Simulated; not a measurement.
# Mg2Cl6, a composed functional: a self-consistent calculation at fixed positions

Program: an electronic-structure code (development build), plane waves with its own PAW datasets. The cell is a known structure type with other elements put in, then strained and with its atoms displaced. It was generated, and needn't be a real material.

## Input

Lengths are in Å, energies in eV and positions fractional. Keys for the starting density, mixing and convergence are left out.

```yaml
crystal:
  lattice:
    - [3.667424, 6.365897, -0.005549]
    - [-3.69633, 6.382585, -0.010942]
    - [0.002985, -0.00527, 4.045159]
  atoms:
    - { symbol: Mg, position: [0.303407, 0.336892, 0.27938] }
    - { symbol: Mg, position: [0.60081, 0.662687, 0.816399] }
    - { symbol: Cl, position: [0.400678, 0.893935, 0.212682] }
    - { symbol: Cl, position: [0.036552, 0.328586, 0.745027] }
    - { symbol: Cl, position: [0.671547, 0.42367, 0.244963] }
    - { symbol: Cl, position: [0.634678, 0.045244, 0.754958] }
    - { symbol: Cl, position: [0.883959, 0.706238, 0.221609] }
    - { symbol: Cl, position: [0.315409, 0.610503, 0.70731] }
kpoints:
  mp_grid: { grid: [3, 3, 5], shift: [0.0, 0.5, 0.5] }
magnetization:
  spin_polarized: false
scf:
  occupations: { method: fermi_dirac, width: 0.0297 }
  lower_state_search: "off"
hamiltonian:
  pseudopotentials: { kind: paw }
  xc: { exchange: rpbe, correlation: pbe }
total_charge: 1
basis:
  ecutwfc: 420
```

## Result

- Free energy: -10361.1733 eV per cell, -1295.1467 eV per atom (its zero depends on the PAW datasets)
- Energy extrapolated to zero smearing: -10361.1485 eV per cell
- Valence electrons: 61
- k-points at the start of the run: 23
- Spin: not polarised

Electrons near each atom are the smooth valence density's integral over a sphere (radii in Å: Mg 1.40, Cl 1.28). The spheres may overlap, only waves up to 11 Å⁻¹ are summed, and the values aren't ionic charges.

| Atom | Electrons |
|---|---|
| Mg 1 | 8.42 |
| Mg 2 | 9.05 |
| Cl 3 | 6.12 |
| Cl 4 | 6.03 |
| Cl 5 | 6.10 |
| Cl 6 | 5.98 |
| Cl 7 | 5.95 |
| Cl 8 | 6.12 |

Long-wave Fourier components of the smooth valence density, as its integral over the cell times exp(-iG·r), in electrons:

| h k l | d, Å | Re | Im |
|---|---|---|---|
| 0 1 0 | 6.389 | -13.0 | 3.66 |
| 1 1 0 | 6.374 | -9.11 | -4.39 |
| 1 0 0 | 6.364 | -13.7 | 0.33 |
| 0 0 1 | 4.045 | 2.64 | -0.34 |
| 1 2 0 | 3.688 | 3.83 | 6.19 |
| 1 -1 0 | 3.682 | 5.90 | 7.18 |
| 2 1 0 | 3.673 | 1.67 | 5.31 |
| 0 1 -1 | 3.422 | 5.77 | 3.67 |
| 1 1 -1 | 3.419 | -6.89 | -9.21 |
| 1 0 -1 | 3.414 | 3.14 | 5.50 |
| 1 0 1 | 3.414 | -7.39 | 3.02 |
| 0 1 1 | 3.414 | -4.62 | 5.10 |
| 1 1 1 | 3.411 | 4.75 | -0.81 |
| 0 2 0 | 3.195 | -4.77 | 2.07 |

This state isn't known to be the ground state.
